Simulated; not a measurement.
# Y2Ag2O3, a composed functional: a self-consistent calculation at fixed positions

Program: an electronic-structure code (development build), plane waves with its own PAW datasets. The cell is a crystal's, with a point defect. It was generated, and needn't be a real material.

## Input

Lengths are in Å, energies in eV and positions fractional. Keys for the starting density, mixing and convergence are left out.

```yaml
crystal:
  lattice:
    - [3.498003, -0.03753, -0.073153]
    - [-1.781503, 3.082483, 0.046287]
    - [-0.258749, 0.03966, 12.659346]
  atoms:
    - { symbol: "Y", position: [0.982909, 0.018223, 0.010247] }
    - { symbol: "Y", position: [0.006869, 0.017861, 0.493332] }
    - { symbol: Ag, position: [0.318335, 0.660329, 0.259796] }
    - { symbol: Ag, position: [0.68312, 0.348674, 0.749508] }
    - { symbol: O, position: [0.669906, 0.314651, 0.587877] }
    - { symbol: O, position: [0.270291, 0.622976, 0.41423] }
    - { symbol: O, position: [0.6469, 0.315421, 0.912257] }
kpoints:
  mp_grid: { grid: [6, 6, 2], shift: [0.0, 0.0, 0.5] }
magnetization:
  spin_polarized: false
scf:
  occupations: { method: gaussian, width: 0.0241 }
  lower_state_search: "off"
hamiltonian:
  pseudopotentials: { kind: paw }
  xc:
    exchange: { pbe: { weight: 1.0, kappa: 0.521, mu: 0.1868 } }
    correlation: lyp
basis:
  ecutwfc: 420
```

## Result

- Free energy: -24454.6668 eV per cell, -3493.5238 eV per atom (its zero depends on the PAW datasets)
- Energy extrapolated to zero smearing: -24454.6663 eV per cell
- Valence electrons: 78
- k-points at the start of the run: 36
- Spin: not polarised

Electrons near each atom are the smooth valence density's integral over a sphere (radii in Å: Y 1.40, Ag 1.40, O 0.95). The spheres may overlap, only waves up to 11 Å⁻¹ are summed, and the values aren't ionic charges.

| Atom | Electrons |
|---|---|
| Y 1 | 8.80 |
| Y 2 | 9.04 |
| Ag 3 | 18.07 |
| Ag 4 | 18.08 |
| O 5 | 5.67 |
| O 6 | 5.77 |
| O 7 | 5.64 |

Long-wave Fourier components of the smooth valence density, as its integral over the cell times exp(-iG·r), in electrons:

| h k l | d, Å | Re | Im |
|---|---|---|---|
| 0 0 1 | 12.651 | -6.32 | 2.06 |
| 0 0 2 | 6.325 | -8.71 | 6.46 |
| 0 0 3 | 4.217 | 2.89 | 2.74 |
| 0 0 4 | 3.163 | 28.6 | 0.48 |
| 1 -1 0 | 3.064 | -10.8 | -2.59 |
| 0 1 0 | 3.063 | -10.6 | -5.90 |
| 1 0 0 | 3.009 | -5.48 | 3.33 |
| 1 -1 -1 | 3.005 | -24.2 | -1.96 |
| 0 1 1 | 2.981 | 29.8 | -4.56 |
| 0 1 -1 | 2.973 | -23.5 | -1.96 |
| 1 -1 1 | 2.952 | 30.0 | -4.39 |
| 1 0 -1 | 2.949 | 29.1 | 7.54 |
| 1 0 1 | 2.906 | -28.3 | 2.20 |
| 1 -1 -2 | 2.801 | 22.5 | 2.90 |

This state isn't known to be the ground state.
